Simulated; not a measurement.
# BaYb2NiO5, PBE: a self-consistent calculation at fixed positions

Program: an electronic-structure code (development build), plane waves with its own PAW datasets. The cell is a slab in vacuum. It was generated, and needn't be a real material.

## Input

Lengths are in Å, energies in eV and positions fractional. Keys for the starting density, mixing and convergence are left out.

```yaml
crystal:
  lattice:
    - [6.307179, 0.0, 0.0]
    - [-2.510448, -5.106441, 0.0]
    - [0.0, 0.0, 20.34684837]
  atoms:
    - { symbol: Ba, position: [0.91171, 0.485654, 0.54680538] }
    - { symbol: Yb, position: [0.256599, 0.167284, 0.58224488] }
    - { symbol: Yb, position: [0.500072, 0.763804, 0.51008563] }
    - { symbol: Ni, position: [0.937052, 0.994313, 0.45594723] }
    - { symbol: O, position: [0.200684, 0.296306, 0.47658293] }
    - { symbol: O, position: [0.230263, 0.883758, 0.47728878] }
    - { symbol: O, position: [0.694541, 0.587514, 0.43048371] }
    - { symbol: O, position: [0.701177, 0.049373, 0.41775512] }
    - { symbol: O, position: [0.841525, 0.914305, 0.5495997] }
kpoints:
  mp_grid: { grid: [3, 4, 1], shift: [0.5, 0.5, 0.0] }
magnetization:
  spin_polarized: false
scf:
  occupations: { method: fermi_dirac }
  lower_state_search: "off"
hamiltonian:
  pseudopotentials: { kind: paw }
  xc: pbe
efield:
  axis: 3
  dipole_correction: true
  amplitude: -0.168
basis:
  ecutwfc: 420
```

## Result

- Free energy: -42212.4886 eV per cell, -4690.2765 eV per atom (its zero depends on the PAW datasets)
- Energy extrapolated to zero smearing: -42212.2512 eV per cell
- Valence electrons: 106
- k-points at the start of the run: 6
- Spin: not polarised

Electrons near each atom are the smooth valence density's integral over a sphere (radii in Å: Ba 1.40, Yb 1.40, Ni 1.38, O 0.95). The spheres may overlap, only waves up to 11 Å⁻¹ are summed, and the values aren't ionic charges.

| Atom | Electrons |
|---|---|
| Ba 1 | 7.39 |
| Yb 2 | 22.05 |
| Yb 3 | 22.20 |
| Ni 4 | 18.07 |
| O 5 | 5.54 |
| O 6 | 5.49 |
| O 7 | 5.31 |
| O 8 | 5.38 |
| O 9 | 5.64 |

Long-wave Fourier components of the smooth valence density, as its integral over the cell times exp(-iG·r), in electrons:

| h k l | d, Å | Re | Im |
|---|---|---|---|
| 0 0 1 | 20.347 | -98.8 | 5.59 |
| 0 0 2 | 10.173 | 79.5 | -8.67 |
| 0 0 3 | 6.782 | -53.4 | 8.03 |
| 1 0 0 | 5.660 | 0.89 | -6.64 |
| 1 0 1 | 5.453 | 12.3 | 3.69 |
| 1 0 -1 | 5.453 | -13.2 | 7.53 |
| 0 1 0 | 5.106 | 29.1 | 5.21 |
| 0 0 4 | 5.087 | 27.1 | -4.04 |
| 1 -1 0 | 5.061 | 32.1 | 14.3 |
| 0 1 1 | 4.953 | -20.0 | -7.70 |
| 0 1 -1 | 4.953 | -33.7 | -6.73 |
| 1 0 2 | 4.946 | -22.2 | 1.04 |
| 1 0 -2 | 4.946 | 20.5 | -7.00 |
| 1 -1 1 | 4.912 | -23.1 | -11.3 |

This state isn't known to be the ground state.
